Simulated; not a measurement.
# Ir3ScB2, a composed functional: a self-consistent calculation at fixed positions

Program: an electronic-structure code (development build), plane waves with its own PAW datasets. The cell is a known structure type with other elements put in, at an estimated volume. It was generated, and needn't be a real material.

## Input

Lengths are in Å, energies in eV and positions fractional. Keys for the starting density, mixing and convergence are left out.

```yaml
crystal:
  lattice:
    - [2.620556, 4.538934, 0.0]
    - [-2.620556, 4.538934, 0.0]
    - [0.0, 0.0, 2.951401]
  atoms:
    - { symbol: Ir, position: [0.5, 0.5, 0.5] }
    - { symbol: Ir, position: [0.5, 0.0, 0.5] }
    - { symbol: Ir, position: [0.0, 0.5, 0.5] }
    - { symbol: Sc, position: [0.0, 0.0, 0.0] }
    - { symbol: B, position: [0.3333, 0.3334, 0.0] }
    - { symbol: B, position: [0.6666, 0.6667, 0.0] }
kpoints:
  mp_grid: { grid: [4, 4, 6], shift: [0.0, 0.0, 0.5] }
magnetization:
  spin_polarized: false
scf:
  occupations: { method: fermi_dirac }
  lower_state_search: "off"
hamiltonian:
  pseudopotentials: { kind: paw }
  xc: { exchange: r2scan, correlation: pbe }
basis:
  ecutwfc: 500
```

## Result

- Free energy: -38297.1596 eV per cell, -6382.8599 eV per atom (its zero depends on the PAW datasets)
- Energy extrapolated to zero smearing: -38297.1332 eV per cell
- Valence electrons: 68
- k-points at the start of the run: 21
- Spin: not polarised

Electrons near each atom are the smooth valence density's integral over a sphere (radii in Å: Ir 1.40, Sc 1.40, B 1.15). The spheres may overlap, only waves up to 11 Å⁻¹ are summed, and the values aren't ionic charges.

| Atom | Electrons |
|---|---|
| Ir 1 | 16.76 |
| Ir 2 | 16.76 |
| Ir 3 | 16.76 |
| Sc 4 | 9.57 |
| B 5 | 3.67 |
| B 6 | 3.67 |

Long-wave Fourier components of the smooth valence density, as its integral over the cell times exp(-iG·r), in electrons:

| h k l | d, Å | Re | Im |
|---|---|---|---|
| 0 1 0 | 4.539 | -7.11 | 0.00 |
| 1 0 0 | 4.539 | -7.11 | 0.00 |
| 1 1 0 | 4.539 | -7.11 | 0.00 |
| 0 0 1 | 2.951 | -20.6 | 0.00 |
| 1 -1 0 | 2.621 | -1.06 | 0.00 |
| 1 2 0 | 2.621 | -1.06 | 0.00 |
| 2 1 0 | 2.621 | -1.06 | 0.00 |
| 0 1 1 | 2.474 | 12.2 | 0.00 |
| 0 1 -1 | 2.474 | 12.2 | 0.00 |
| 1 0 1 | 2.474 | 12.2 | 0.00 |
| 1 0 -1 | 2.474 | 12.2 | 0.00 |
| 1 1 1 | 2.474 | 12.2 | 0.00 |
| 1 1 -1 | 2.474 | 12.2 | 0.00 |
| 0 2 0 | 2.269 | 25.0 | 0.00 |

This state isn't known to be the ground state.
